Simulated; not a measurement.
# Nb2Y2, RPBE: a self-consistent calculation at fixed positions

Program: an electronic-structure code (development build), plane waves with its own PAW datasets. The cell is a known structure type with other elements put in, at an estimated volume. It was generated, and needn't be a real material.

## Input

Lengths are in Å, energies in eV and positions fractional. Keys for the starting density, mixing and convergence are left out.

```yaml
crystal:
  lattice:
    - [6.029095, 0.0, 0.0]
    - [0.0, 6.029095, 0.0]
    - [0.0, 0.0, 4.896079]
  atoms:
    - { symbol: Nb, position: [0.5, 0.5, 0.0] }
    - { symbol: Nb, position: [0.0, 0.0, 0.0] }
    - { symbol: "Y", position: [0.0, 0.5, 0.5] }
    - { symbol: "Y", position: [0.5, 0.0, 0.5] }
kpoints:
  mp_grid: { grid: [3, 3, 4], shift: [0.0, 0.0, 0.0] }
magnetization:
  spin_polarized: false
scf:
  occupations: { method: tetrahedron }
  lower_state_search: "off"
hamiltonian:
  pseudopotentials: { kind: paw }
  xc: rpbe
basis:
  ecutwfc: 420
```

## Result

- Free energy: -16821.2418 eV per cell, -4205.3105 eV per atom (its zero depends on the PAW datasets)
- Valence electrons: 48
- k-points at the start of the run: 9
- Spin: not polarised

Electrons near each atom are the smooth valence density's integral over a sphere (radii in Å: Nb 1.40, Y 1.40). The spheres may overlap, only waves up to 11 Å⁻¹ are summed, and the values aren't ionic charges.

| Atom | Electrons |
|---|---|
| Nb 1 | 10.77 |
| Nb 2 | 10.77 |
| Y 3 | 8.55 |
| Y 4 | 8.55 |

Long-wave Fourier components of the smooth valence density, as its integral over the cell times exp(-iG·r), in electrons:

| h k l | d, Å | Re | Im |
|---|---|---|---|
| 0 0 1 | 4.896 | 4.19 | 0.00 |
| 1 1 0 | 4.263 | 3.93 | 0.00 |
| 1 -1 0 | 4.263 | 3.93 | 0.00 |
| 1 1 1 | 3.215 | 25.2 | 0.00 |
| 1 1 -1 | 3.215 | 25.2 | 0.00 |
| 1 -1 1 | 3.215 | 25.2 | 0.00 |
| 1 -1 -1 | 3.215 | 25.2 | 0.00 |
| 0 2 0 | 3.014 | 23.6 | 0.00 |
| 2 0 0 | 3.014 | 23.6 | 0.00 |
| 0 2 1 | 2.567 | 2.42 | 0.00 |
| 0 2 -1 | 2.567 | 2.42 | 0.00 |
| 2 0 1 | 2.567 | 2.42 | 0.00 |
| 2 0 -1 | 2.567 | 2.42 | 0.00 |
| 0 0 2 | 2.448 | 18.6 | 0.00 |

This state isn't known to be the ground state.
